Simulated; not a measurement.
# SnH6K2O6, PBE: a self-consistent calculation at fixed positions

Program: an electronic-structure code (development build), plane waves with its own PAW datasets. The cell is a slab in vacuum. It was generated, and needn't be a real material.

## Input

Lengths are in Å, energies in eV and positions fractional. Keys for the starting density, mixing and convergence are left out.

```yaml
crystal:
  lattice:
    - [5.761641, 0.0, 0.0]
    - [1.981093, -5.410235, 0.0]
    - [0.0, 0.0, 20.42054652]
  atoms:
    - { symbol: Sn, position: [0.115197, 0.148788, 0.49884652] }
    - { symbol: H, position: [0.423143, 0.341726, 0.44847443] }
    - { symbol: H, position: [0.463163, 0.993909, 0.59037071] }
    - { symbol: H, position: [0.000932, 0.551847, 0.56377024] }
    - { symbol: H, position: [0.841596, 0.916139, 0.55341468] }
    - { symbol: H, position: [0.792011, 0.230899, 0.40962929] }
    - { symbol: H, position: [0.279103, 0.710678, 0.44387099] }
    - { symbol: K, position: [0.470337, 0.479898, 0.57511711] }
    - { symbol: K, position: [0.748866, 0.765414, 0.42531823] }
    - { symbol: O, position: [0.242288, 0.390105, 0.44805394] }
    - { symbol: O, position: [0.452575, 0.989387, 0.54694923] }
    - { symbol: O, position: [0.002113, 0.372652, 0.57756832] }
    - { symbol: O, position: [0.007872, 0.873503, 0.5568983] }
    - { symbol: O, position: [0.782442, 0.267669, 0.45620219] }
    - { symbol: O, position: [0.262983, 0.854276, 0.42191592] }
kpoints:
  mp_grid: { grid: [4, 4, 1], shift: [0.5, 0.5, 0.0] }
magnetization:
  spin_polarized: false
scf:
  occupations: { method: fermi_dirac }
hamiltonian:
  pseudopotentials: { kind: paw }
  xc: pbe
basis:
  ecutwfc: 420
```

## Result

- Free energy: -12602.6968 eV per cell, -840.1798 eV per atom (its zero depends on the PAW datasets)
- Energy extrapolated to zero smearing: -12602.6968 eV per cell
- Valence electrons: 74
- k-points at the start of the run: 8
- Spin: not polarised

Electrons near each atom are the smooth valence density's integral over a sphere (radii in Å: Sn 1.40, H 0.66, K 1.40, O 0.95). The spheres may overlap, only waves up to 11 Å⁻¹ are summed, and the values aren't ionic charges.

| Atom | Electrons |
|---|---|
| Sn 1 | 12.60 |
| H 2 | 1.02 |
| H 3 | 1.29 |
| H 4 | 0.84 |
| H 5 | 1.24 |
| H 6 | 1.05 |
| H 7 | 1.21 |
| K 8 | 7.82 |
| K 9 | 7.82 |
| O 10 | 5.83 |
| O 11 | 5.93 |
| O 12 | 5.76 |
| O 13 | 5.86 |
| O 14 | 5.87 |
| O 15 | 5.84 |

Long-wave Fourier components of the smooth valence density, as its integral over the cell times exp(-iG·r), in electrons:

| h k l | d, Å | Re | Im |
|---|---|---|---|
| 0 0 1 | 20.421 | -68.2 | 0.27 |
| 0 0 2 | 10.210 | 52.4 | -0.41 |
| 0 0 3 | 6.807 | -30.9 | 0.36 |
| 1 0 0 | 5.410 | 8.22 | -9.58 |
| 0 1 0 | 5.410 | 4.62 | -7.06 |
| 1 0 1 | 5.230 | -6.97 | 9.26 |
| 1 0 -1 | 5.230 | -9.23 | 9.23 |
| 0 1 1 | 5.230 | -2.16 | 5.57 |
| 0 1 -1 | 5.230 | -7.84 | 9.49 |
| 0 0 4 | 5.105 | 8.86 | -0.08 |
| 1 0 2 | 4.781 | 5.77 | -8.29 |
| 1 0 -2 | 4.781 | 9.75 | -8.34 |
| 0 1 2 | 4.781 | 1.67 | -5.97 |
| 0 1 -2 | 4.781 | 10.3 | -11.6 |

This state isn't known to be the ground state.
